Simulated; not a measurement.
# Au2I6Cs2, a composed functional: a self-consistent calculation at fixed positions

Program: an electronic-structure code (development build), plane waves with its own PAW datasets. The cell is strained, with displaced atoms. It was generated, and needn't be a real material.

## Input

Lengths are in Å, energies in eV and positions fractional. Keys for the starting density, mixing and convergence are left out.

```yaml
crystal:
  lattice:
    - [-0.096501, 7.963705, -0.064059]
    - [8.27669, -0.096501, -0.075167]
    - [4.144954, 3.980355, -6.098319]
  atoms:
    - { symbol: Au, position: [0.00234, 0.006181, 0.995208] }
    - { symbol: Au, position: [0.50909, 0.497119, 0.001492] }
    - { symbol: I, position: [0.233901, 0.225078, 0.992778] }
    - { symbol: I, position: [0.226753, 0.773114, 0.99766] }
    - { symbol: I, position: [0.76132, 0.78264, 0.0031] }
    - { symbol: I, position: [0.768004, 0.223728, 0.01256] }
    - { symbol: I, position: [0.710099, 0.703003, 0.585828] }
    - { symbol: I, position: [0.284259, 0.289344, 0.42804] }
    - { symbol: Cs, position: [0.739895, 0.250383, 0.504745] }
    - { symbol: Cs, position: [0.247999, 0.741571, 0.488194] }
kpoints:
  mp_grid: { grid: [2, 2, 2], shift: [0, 0, 0] }
magnetization:
  spin_polarized: false
scf:
  occupations: { method: fermi_dirac }
hamiltonian:
  pseudopotentials: { kind: paw }
  xc: { exchange: pbesol, correlation: pbesol, exx: { coeff: 0.37 } }
basis:
  ecutwfc: 420
```

## Result

The hybrid ran on the mesh above. Its free energy and density were then corrected to a 3×3×3 mesh, by adding the change that a PBEsol run showed between the two meshes.

- Free energy: -82221.9073 eV per cell, -8222.1907 eV per atom (its zero depends on the PAW datasets)
- Valence electrons: 158
- k-points at the start of the run: 8
- Spin: not polarised

Electrons near each atom are the smooth valence density's integral over a sphere (radii in Å: Au 1.40, I 1.40, Cs 1.40). The spheres may overlap, only waves up to 11 Å⁻¹ are summed, and the values aren't ionic charges.

| Atom | Electrons |
|---|---|
| Au 1 | 17.98 |
| Au 2 | 17.93 |
| I 3 | 15.15 |
| I 4 | 15.10 |
| I 5 | 15.13 |
| I 6 | 15.11 |
| I 7 | 15.19 |
| I 8 | 15.16 |
| Cs 9 | 6.67 |
| Cs 10 | 6.67 |

Long-wave Fourier components of the smooth valence density, as the integral over the cell of the density times exp(-iG·r), in electrons:

| h k l | d, Å | Re | Im |
|---|---|---|---|
| 0 1 1 | 6.881 | 4.01 | -0.25 |
| 0 1 0 | 6.764 | 1.55 | -1.25 |
| 1 0 1 | 6.693 | 0.62 | 1.58 |
| 1 0 0 | 6.595 | -0.87 | 0.68 |
| 0 0 1 | 6.027 | 53.0 | 0.62 |
| 1 -1 0 | 5.807 | 50.2 | -0.24 |
| 1 1 1 | 5.669 | 50.3 | -2.57 |
| 1 -1 -1 | 4.184 | 16.3 | -2.29 |
| 1 1 2 | 4.180 | 17.4 | -0.03 |
| 1 -1 1 | 4.179 | 18.1 | 2.93 |
| 0 2 1 | 4.137 | 16.0 | 1.66 |
| 1 1 0 | 4.081 | 16.9 | -0.76 |
| 2 0 1 | 3.981 | 14.3 | -2.11 |
| 0 1 2 | 3.641 | 21.5 | -0.84 |

This state isn't known to be the ground state.
